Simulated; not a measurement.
# H8Hf2Mg4, PBE: a self-consistent calculation at fixed positions

Program: an electronic-structure code (development build), plane waves with its own PAW datasets. The cell is disordered. It was generated, and needn't be a real material.

## Input

Lengths are in Å, energies in eV and positions fractional. Keys for the starting density, mixing and convergence are left out.

```yaml
crystal:
  lattice:
    - [5.276715, 0.5503, 0.396519]
    - [-0.05131, 4.922658, -0.38151]
    - [-0.987182, 0.151533, 5.979061]
  atoms:
    - { symbol: H, position: [0.59435, 0.781457, 0.633675] }
    - { symbol: H, position: [0.070506, 0.026383, 0.284032] }
    - { symbol: H, position: [0.932521, 0.584953, 0.45122] }
    - { symbol: H, position: [0.444604, 0.588821, 0.631407] }
    - { symbol: Hf, position: [0.998445, 0.715301, 0.893326] }
    - { symbol: Hf, position: [0.72948, 0.224413, 0.638161] }
    - { symbol: H, position: [0.079971, 0.878408, 0.454883] }
    - { symbol: H, position: [0.979466, 0.272526, 0.948879] }
    - { symbol: H, position: [0.216239, 0.696313, 0.591791] }
    - { symbol: H, position: [0.412029, 0.746715, 0.988709] }
    - { symbol: Mg, position: [0.34668, 0.151202, 0.948544] }
    - { symbol: Mg, position: [0.740095, 0.383068, 0.179966] }
    - { symbol: Mg, position: [0.252023, 0.372516, 0.361185] }
    - { symbol: Mg, position: [0.468706, 0.849331, 0.315799] }
kpoints:
  mp_grid: { grid: [4, 4, 3], shift: [0.0, 0.5, 0.0] }
magnetization:
  spin_polarized: false
scf:
  occupations: { method: fermi_dirac }
  lower_state_search: "off"
hamiltonian:
  pseudopotentials: { kind: paw }
  xc: pbe
basis:
  ecutwfc: 420
```

## Result

- Free energy: -39258.0522 eV per cell, -2804.1466 eV per atom (its zero depends on the PAW datasets)
- Energy extrapolated to zero smearing: -39257.9681 eV per cell
- Valence electrons: 100
- k-points at the start of the run: 24
- Spin: not polarised

Electrons near each atom are the smooth valence density's integral over a sphere (radii in Å: H 0.66, Hf 1.40, Mg 1.40). The spheres may overlap, only waves up to 11 Å⁻¹ are summed, and the values aren't ionic charges.

| Atom | Electrons |
|---|---|
| H 1 | 0.60 |
| H 2 | 0.60 |
| H 3 | 0.59 |
| H 4 | 0.61 |
| Hf 5 | 23.79 |
| Hf 6 | 23.88 |
| H 7 | 0.55 |
| H 8 | 0.64 |
| H 9 | 0.62 |
| H 10 | 0.62 |
| Mg 11 | 9.13 |
| Mg 12 | 9.16 |
| Mg 13 | 9.20 |
| Mg 14 | 9.13 |

Long-wave Fourier components of the smooth valence density, as its integral over the cell times exp(-iG·r), in electrons:

| h k l | d, Å | Re | Im |
|---|---|---|---|
| 0 0 1 | 6.034 | 4.03 | 12.5 |
| 1 0 0 | 5.282 | 6.38 | 12.2 |
| 0 1 0 | 4.915 | -3.84 | -9.18 |
| 1 0 -1 | 4.146 | 29.9 | -24.9 |
| 0 1 -1 | 3.892 | -2.32 | 13.3 |
| 1 0 1 | 3.823 | 1.78 | 5.35 |
| 1 1 0 | 3.757 | 5.26 | 15.8 |
| 0 1 1 | 3.734 | -0.76 | 23.5 |
| 1 -1 0 | 3.457 | -25.2 | -19.4 |
| 1 1 -1 | 3.328 | 6.64 | -4.27 |
| 1 1 1 | 3.067 | -35.1 | 16.0 |
| 1 -1 -1 | 3.031 | -6.56 | -15.4 |
| 0 0 2 | 3.017 | -1.98 | 10.5 |
| 1 -1 1 | 2.970 | 20.6 | -35.9 |

This state isn't known to be the ground state.
